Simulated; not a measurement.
# MnGa6Gd2, PBE: a self-consistent calculation at fixed positions

Program: an electronic-structure code (development build), plane waves with its own PAW datasets. The cell is disordered. It was generated, and needn't be a real material.

## Input

Lengths are in Å, energies in eV and positions fractional. Keys for the starting density, mixing and convergence are left out.

```yaml
crystal:
  lattice:
    - [5.781921, 0.462659, -1.624707]
    - [-0.406664, 5.13163, 0.012027]
    - [0.194646, -0.056825, 6.255885]
  atoms:
    - { symbol: Mn, position: [0.684804, 0.818809, 0.126066] }
    - { symbol: Ga, position: [0.246283, 0.187196, 0.378278] }
    - { symbol: Ga, position: [0.606689, 0.434988, 0.457751] }
    - { symbol: Ga, position: [0.643136, 0.862093, 0.643324] }
    - { symbol: Ga, position: [0.178389, 0.749575, 0.674868] }
    - { symbol: Ga, position: [0.845262, 0.300508, 0.201993] }
    - { symbol: Ga, position: [0.951669, 0.162604, 0.598132] }
    - { symbol: Gd, position: [0.423277, 0.266282, 0.853703] }
    - { symbol: Gd, position: [0.188028, 0.69096, 0.148946] }
kpoints:
  mp_grid: { grid: [3, 4, 3], shift: [0.0, 0.0, 0.5] }
magnetization:
  spin_polarized: false
scf:
  occupations: { method: fermi_dirac }
  lower_state_search: "off"
hamiltonian:
  pseudopotentials: { kind: paw }
  xc: pbe
basis:
  ecutwfc: 420
```

## Result

- Free energy: -45246.3522 eV per cell, -5027.3725 eV per atom (its zero depends on the PAW datasets)
- Energy extrapolated to zero smearing: -45245.4926 eV per cell
- Valence electrons: 129
- k-points at the start of the run: 19
- Spin: not polarised

Electrons near each atom are the smooth valence density's integral over a sphere (radii in Å: Mn 1.40, Ga 1.40, Gd 1.40). The spheres may overlap, only waves up to 11 Å⁻¹ are summed, and the values aren't ionic charges.

| Atom | Electrons |
|---|---|
| Mn 1 | 14.08 |
| Ga 2 | 12.25 |
| Ga 3 | 12.24 |
| Ga 4 | 12.00 |
| Ga 5 | 11.96 |
| Ga 6 | 12.21 |
| Ga 7 | 12.25 |
| Gd 8 | 15.93 |
| Gd 9 | 15.91 |

Long-wave Fourier components of the smooth valence density, as its integral over the cell times exp(-iG·r), in electrons:

| h k l | d, Å | Re | Im |
|---|---|---|---|
| 0 0 1 | 6.075 | -10.4 | -5.82 |
| 1 0 0 | 5.847 | -6.47 | -1.41 |
| 0 1 0 | 5.147 | 2.33 | -4.42 |
| 1 0 -1 | 4.833 | -10.6 | 6.65 |
| 0 1 -1 | 3.946 | -3.31 | 2.26 |
| 0 1 1 | 3.909 | -3.10 | 22.8 |
| 1 -1 0 | 3.868 | 1.98 | 3.79 |
| 1 1 0 | 3.859 | 6.03 | 3.78 |
| 1 0 1 | 3.783 | 1.83 | -10.4 |
| 1 1 -1 | 3.534 | 2.90 | 17.8 |
| 1 -1 -1 | 3.514 | -13.1 | -6.06 |
| 1 -1 1 | 3.059 | -8.26 | 4.97 |
| 1 1 1 | 3.038 | -21.8 | 16.6 |
| 0 0 2 | 3.038 | -9.89 | -26.8 |

This state isn't known to be the ground state.
